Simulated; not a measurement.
# Al12Ni8La4, r2SCAN: a self-consistent calculation at fixed positions

Program: an electronic-structure code (development build), plane waves with its own PAW datasets. The cell is strained, with displaced atoms. It was generated, and needn't be a real material.

## Input

Lengths are in Å, energies in eV and positions fractional. Keys for the starting density, mixing and convergence are left out.

```yaml
crystal:
  lattice:
    - [4.962458, 3.817377, -0.153593]
    - [4.966591, -3.822744, -0.126068]
    - [0.28246, 0.036101, -10.062412]
  atoms:
    - { symbol: Al, position: [0.524014, 0.914151, 0.395429] }
    - { symbol: Al, position: [0.440807, 0.940173, 0.875943] }
    - { symbol: Al, position: [0.540675, 0.080812, 0.139808] }
    - { symbol: Al, position: [0.560496, 0.078673, 0.62443] }
    - { symbol: Al, position: [0.921874, 0.489321, 0.118963] }
    - { symbol: Al, position: [0.951999, 0.462303, 0.627681] }
    - { symbol: Al, position: [0.06559, 0.549701, 0.399499] }
    - { symbol: Al, position: [0.089335, 0.547814, 0.888818] }
    - { symbol: Ni, position: [0.160013, 0.194317, 0.002858] }
    - { symbol: Ni, position: [0.205717, 0.206675, 0.497981] }
    - { symbol: Ni, position: [0.80375, 0.803482, 0.236683] }
    - { symbol: Ni, position: [0.784706, 0.783431, 0.736939] }
    - { symbol: Ni, position: [0.797361, 0.836594, 0.988695] }
    - { symbol: Ni, position: [0.7671, 0.787149, 0.508762] }
    - { symbol: Ni, position: [0.182445, 0.227546, 0.248601] }
    - { symbol: Ni, position: [0.204524, 0.166645, 0.740102] }
    - { symbol: Al, position: [0.064774, 0.963695, 0.369338] }
    - { symbol: Al, position: [0.061377, 0.951655, 0.855411] }
    - { symbol: Al, position: [0.946221, 0.035225, 0.133304] }
    - { symbol: Al, position: [0.941985, 0.05776, 0.624977] }
    - { symbol: La, position: [0.660873, 0.306838, 0.369965] }
    - { symbol: La, position: [0.688708, 0.351768, 0.870573] }
    - { symbol: La, position: [0.350038, 0.689118, 0.106156] }
    - { symbol: La, position: [0.300274, 0.632477, 0.638004] }
kpoints:
  mp_grid: { grid: [3, 3, 2], shift: [0.5, 0.0, 0.5] }
magnetization:
  spin_polarized: false
scf:
  occupations: { method: gaussian, width: 0.2842 }
  lower_state_search: "off"
hamiltonian:
  pseudopotentials: { kind: paw }
  xc: r2scan
basis:
  ecutwfc: 500
```

## Result

- Free energy: -78314.3453 eV per cell, -3263.0977 eV per atom (its zero depends on the PAW datasets)
- Energy extrapolated to zero smearing: -78314.1203 eV per cell
- Valence electrons: 224
- k-points at the start of the run: 9
- Spin: not polarised

Electrons near each atom are the smooth valence density's integral over a sphere (radii in Å: Al 1.40, Ni 1.38, La 1.40). The spheres may overlap, only waves up to 11 Å⁻¹ are summed, and the values aren't ionic charges.

| Atom | Electrons |
|---|---|
| Al 1 | 2.97 |
| Al 2 | 2.60 |
| Al 3 | 2.47 |
| Al 4 | 2.66 |
| Al 5 | 2.51 |
| Al 6 | 2.74 |
| Al 7 | 2.50 |
| Al 8 | 2.47 |
| Ni 9 | 18.11 |
| Ni 10 | 18.12 |
| Ni 11 | 18.25 |
| Ni 12 | 18.10 |
| Ni 13 | 18.11 |
| Ni 14 | 18.36 |
| Ni 15 | 17.98 |
| Ni 16 | 18.30 |
| Al 17 | 2.53 |
| Al 18 | 3.03 |
| Al 19 | 2.98 |
| Al 20 | 2.74 |
| La 21 | 8.33 |
| La 22 | 8.30 |
| La 23 | 8.31 |
| La 24 | 8.37 |

Long-wave Fourier components of the smooth valence density, as its integral over the cell times exp(-iG·r), in electrons:

| h k l | d, Å | Re | Im |
|---|---|---|---|
| 0 0 1 | 10.050 | -0.21 | 3.41 |
| 0 1 0 | 6.056 | 33.3 | -0.39 |
| 1 0 0 | 6.048 | 33.4 | 3.70 |
| 1 0 1 | 5.276 | 6.07 | -0.05 |
| 0 1 1 | 5.254 | -0.40 | 3.00 |
| 0 1 -1 | 5.123 | 10.4 | 0.90 |
| 1 0 -1 | 5.093 | 6.06 | 3.28 |
| 0 0 2 | 5.025 | 0.27 | -7.27 |
| 1 1 0 | 4.959 | -77.6 | -5.42 |
| 1 1 1 | 4.550 | 14.6 | -2.25 |
| 1 1 -1 | 4.351 | 6.08 | -2.14 |
| 1 0 2 | 3.943 | -14.1 | -1.57 |
| 0 1 2 | 3.923 | 19.9 | -1.51 |
| 1 -1 0 | 3.820 | 101 | 10.0 |

This state isn't known to be the ground state.
